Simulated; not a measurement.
# F6YCs2Ca, PBE: a self-consistent calculation at fixed positions

Program: an electronic-structure code (development build), plane waves with its own PAW datasets. The cell is a crystal's, with a point defect. It was generated, and needn't be a real material.

## Input

Lengths are in Å, energies in eV and positions fractional. Keys for the starting density, mixing and convergence are left out.

```yaml
crystal:
  lattice:
    - [0.033573, 4.515102, 4.584412]
    - [4.5636, 0.188634, 4.42935]
    - [4.745871, 4.542312, 0.006364]
  atoms:
    - { symbol: F, position: [0.727573, 0.23602, 0.274217] }
    - { symbol: F, position: [0.230595, 0.776231, 0.240889] }
    - { symbol: F, position: [0.241474, 0.758092, 0.743996] }
    - { symbol: F, position: [0.768659, 0.212371, 0.777273] }
    - { symbol: F, position: [0.25593, 0.28722, 0.748856] }
    - { symbol: F, position: [0.734973, 0.778723, 0.23462] }
    - { symbol: "Y", position: [0.004755, 0.992334, 0.992675] }
    - { symbol: Cs, position: [0.265817, 0.245049, 0.255896] }
    - { symbol: Cs, position: [0.76112, 0.748142, 0.750011] }
    - { symbol: Ca, position: [0.50428, 0.500392, 0.456117] }
kpoints:
  mp_grid: { grid: [4, 4, 4], shift: [0.5, 0.5, 0.5] }
magnetization:
  spin_polarized: false
scf:
  occupations: { method: fermi_dirac }
  lower_state_search: "off"
hamiltonian:
  pseudopotentials: { kind: paw }
  xc: pbe
basis:
  ecutwfc: 420
```

## Result

- Free energy: -21871.8795 eV per cell, -2187.1880 eV per atom (its zero depends on the PAW datasets)
- Energy extrapolated to zero smearing: -21871.8066 eV per cell
- Valence electrons: 81
- k-points at the start of the run: 32
- Spin: not polarised

Electrons near each atom are the smooth valence density's integral over a sphere (radii in Å: F 0.96, Y 1.40, Cs 1.40, Ca 1.40). The spheres may overlap, only waves up to 11 Å⁻¹ are summed, and the values aren't ionic charges.

| Atom | Electrons |
|---|---|
| F 1 | 6.73 |
| F 2 | 6.75 |
| F 3 | 6.70 |
| F 4 | 6.75 |
| F 5 | 6.71 |
| F 6 | 6.72 |
| Y 7 | 9.20 |
| Cs 8 | 6.72 |
| Cs 9 | 6.72 |
| Ca 10 | 8.74 |

Long-wave Fourier components of the smooth valence density, as its integral over the cell times exp(-iG·r), in electrons:

| h k l | d, Å | Re | Im |
|---|---|---|---|
| 1 1 1 | 5.312 | -0.27 | -1.16 |
| 0 0 1 | 5.293 | 1.27 | -1.68 |
| 1 0 0 | 5.257 | 0.30 | -0.12 |
| 0 1 0 | 5.020 | 3.50 | 0.57 |
| 0 1 1 | 4.632 | 16.4 | 0.91 |
| 1 1 0 | 4.500 | 16.9 | 4.84 |
| 1 0 1 | 4.428 | 17.0 | 5.20 |
| 1 0 -1 | 3.284 | 7.36 | -3.51 |
| 1 1 2 | 3.281 | 6.55 | 2.98 |
| 2 1 1 | 3.217 | 7.17 | 3.46 |
| 1 2 1 | 3.174 | 7.15 | 4.69 |
| 1 -1 0 | 3.126 | 6.74 | 0.86 |
| 0 1 -1 | 3.099 | 6.91 | 1.40 |
| 0 1 2 | 2.829 | 3.36 | -2.41 |

This state isn't known to be the ground state.
